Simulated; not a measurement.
# Lu6Sb2Mg, a composed functional: a self-consistent calculation at fixed positions

Program: an electronic-structure code (development build), plane waves with its own PAW datasets. The cell is a known structure type with other elements put in, at an estimated volume, with no exact symmetry. It was generated, and needn't be a real material.

## Input

Lengths are in Å, energies in eV and positions fractional. Keys for the starting density, mixing and convergence are left out.

```yaml
crystal:
  lattice:
    - [7.91630357, -0.02569858, 0.01188702]
    - [-3.98040675, 7.01653237, -0.06939961]
    - [0.00612344, -0.03774298, 4.0936417]
  atoms:
    - { symbol: Lu, position: [0.590972, 0.988897, 0.505957] }
    - { symbol: Lu, position: [0.384879, 0.38579, 0.488316] }
    - { symbol: Lu, position: [0.982026, 0.601409, 0.485512] }
    - { symbol: Sb, position: [0.336444, 0.657474, 0.999106] }
    - { symbol: Sb, position: [0.671412, 0.327835, 0.966219] }
    - { symbol: Lu, position: [0.23367, 0.988955, 0.987885] }
    - { symbol: Lu, position: [0.774403, 0.769405, 0.005204] }
    - { symbol: Lu, position: [0.995979, 0.245618, 0.988286] }
    - { symbol: Mg, position: [0.980712, 0.000143, 0.477657] }
kpoints:
  mp_grid: { grid: [3, 3, 5], shift: [0.5, 0.0, 0.5] }
magnetization:
  spin_polarized: false
scf:
  occupations: { method: fermi_dirac }
  lower_state_search: "off"
hamiltonian:
  pseudopotentials: { kind: paw }
  xc:
    exchange: { pbe: { weight: 1.0, kappa: 0.755, mu: 0.1627 } }
    correlation: { pbe: { weight: 1.0, beta: 0.0602 } }
basis:
  ecutwfc: 420
```

## Result

- Free energy: -102732.7816 eV per cell, -11414.7535 eV per atom (its zero depends on the PAW datasets)
- Energy extrapolated to zero smearing: -102732.5947 eV per cell
- Valence electrons: 190
- k-points at the start of the run: 23
- Spin: not polarised

Electrons near each atom are the smooth valence density's integral over a sphere (radii in Å: Lu 1.40, Sb 1.40, Mg 1.40). The spheres may overlap, only waves up to 11 Å⁻¹ are summed, and the values aren't ionic charges.

| Atom | Electrons |
|---|---|
| Lu 1 | 22.84 |
| Lu 2 | 22.81 |
| Lu 3 | 22.85 |
| Sb 4 | 13.27 |
| Sb 5 | 13.29 |
| Lu 6 | 22.94 |
| Lu 7 | 23.02 |
| Lu 8 | 22.97 |
| Mg 9 | 9.46 |

Long-wave Fourier components of the smooth valence density, as its integral over the cell times exp(-iG·r), in electrons:

| h k l | d, Å | Re | Im |
|---|---|---|---|
| 0 1 0 | 7.003 | 9.13 | 0.97 |
| 1 -1 0 | 6.910 | 7.55 | -0.42 |
| 1 0 0 | 6.873 | 11.1 | 1.70 |
| 0 0 1 | 4.093 | 13.9 | 1.06 |
| 1 -2 0 | 4.032 | -15.4 | 4.79 |
| 1 1 0 | 4.010 | -16.6 | 6.57 |
| 2 -1 0 | 3.958 | -7.51 | -10.3 |
| 0 1 -1 | 3.562 | 10.3 | -1.58 |
| 1 -1 1 | 3.540 | 12.3 | -2.72 |
| 1 0 -1 | 3.527 | 18.1 | 1.59 |
| 1 0 1 | 3.507 | 16.4 | -2.30 |
| 0 1 1 | 3.506 | 17.8 | 3.14 |
| 1 -1 -1 | 3.504 | 11.6 | 4.32 |
| 0 2 0 | 3.501 | 6.13 | 8.37 |

This state isn't known to be the ground state.
